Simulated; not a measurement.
# Ga4CaTlO8, r2SCAN: a self-consistent calculation at fixed positions

Program: an electronic-structure code (development build), plane waves with its own PAW datasets. The cell is a known structure type with other elements put in, at an estimated volume. It was generated, and needn't be a real material.

## Input

Lengths are in Å, energies in eV and positions fractional. Keys for the starting density, mixing and convergence are left out.

```yaml
crystal:
  lattice:
    - [0.0, 0.0, 5.168535]
    - [4.132775, -4.610922, 2.584267]
    - [4.132775, 4.610922, -2.584267]
  atoms:
    - { symbol: Ga, position: [0.6284, 0.1244, 0.4588] }
    - { symbol: Ga, position: [0.294, 0.8756, 0.5412] }
    - { symbol: Ga, position: [0.6284, 0.5412, 0.8756] }
    - { symbol: Ga, position: [0.294, 0.4588, 0.1244] }
    - { symbol: Ca, position: [0.9339, 0.5, 0.5] }
    - { symbol: Tl, position: [0.0, 0.0, 0.0] }
    - { symbol: O, position: [0.2746, 0.1245, 0.4633] }
    - { symbol: O, position: [0.9358, 0.8755, 0.5367] }
    - { symbol: O, position: [0.2746, 0.5367, 0.8755] }
    - { symbol: O, position: [0.9358, 0.4633, 0.1245] }
    - { symbol: O, position: [0.4086, 0.6704, 0.3296] }
    - { symbol: O, position: [0.7494, 0.3296, 0.6704] }
    - { symbol: O, position: [0.581, 0.1872, 0.1872] }
    - { symbol: O, position: [0.581, 0.8128, 0.8128] }
kpoints:
  mp_grid: { grid: [4, 3, 3], shift: [0.5, 0.5, 0.5] }
magnetization:
  spin_polarized: false
scf:
  occupations: { method: fermi_dirac }
  lower_state_search: "off"
hamiltonian:
  pseudopotentials: { kind: paw }
  xc: r2scan
basis:
  ecutwfc: 500
```

## Result

- Free energy: -32996.8751 eV per cell, -2356.9196 eV per atom (its zero depends on the PAW datasets)
- Energy extrapolated to zero smearing: -32996.8110 eV per cell
- Valence electrons: 123
- k-points at the start of the run: 12
- Spin: not polarised

Electrons near each atom are the smooth valence density's integral over a sphere (radii in Å: Ga 1.40, Ca 1.40, Tl 1.40, O 0.95). The spheres may overlap, only waves up to 11 Å⁻¹ are summed, and the values aren't ionic charges.

| Atom | Electrons |
|---|---|
| Ga 1 | 13.40 |
| Ga 2 | 13.40 |
| Ga 3 | 13.40 |
| Ga 4 | 13.40 |
| Ca 5 | 8.43 |
| Tl 6 | 11.01 |
| O 7 | 5.76 |
| O 8 | 5.76 |
| O 9 | 5.76 |
| O 10 | 5.76 |
| O 11 | 5.78 |
| O 12 | 5.78 |
| O 13 | 5.69 |
| O 14 | 5.69 |

Long-wave Fourier components of the smooth valence density, as its integral over the cell times exp(-iG·r), in electrons:

| h k l | d, Å | Re | Im |
|---|---|---|---|
| 0 0 1 | 6.155 | -7.48 | 0.00 |
| 0 1 0 | 6.155 | -7.48 | 0.00 |
| 0 1 -1 | 4.611 | -11.2 | 0.00 |
| 1 0 0 | 4.509 | -10.0 | -0.83 |
| 1 1 -1 | 4.509 | -10.0 | -0.83 |
| 1 0 -1 | 4.382 | 14.4 | 0.11 |
| 1 1 0 | 4.382 | 14.4 | 0.11 |
| 0 1 1 | 4.133 | -34.5 | 0.00 |
| 1 1 -2 | 3.176 | -8.25 | -1.11 |
| 1 0 1 | 3.176 | -8.25 | -1.11 |
| 1 2 -1 | 3.176 | -8.25 | -1.11 |
| 1 -1 0 | 3.176 | -8.25 | -1.11 |
| 0 0 2 | 3.078 | 25.4 | 0.00 |
| 0 2 0 | 3.078 | 25.4 | 0.00 |

This state isn't known to be the ground state.
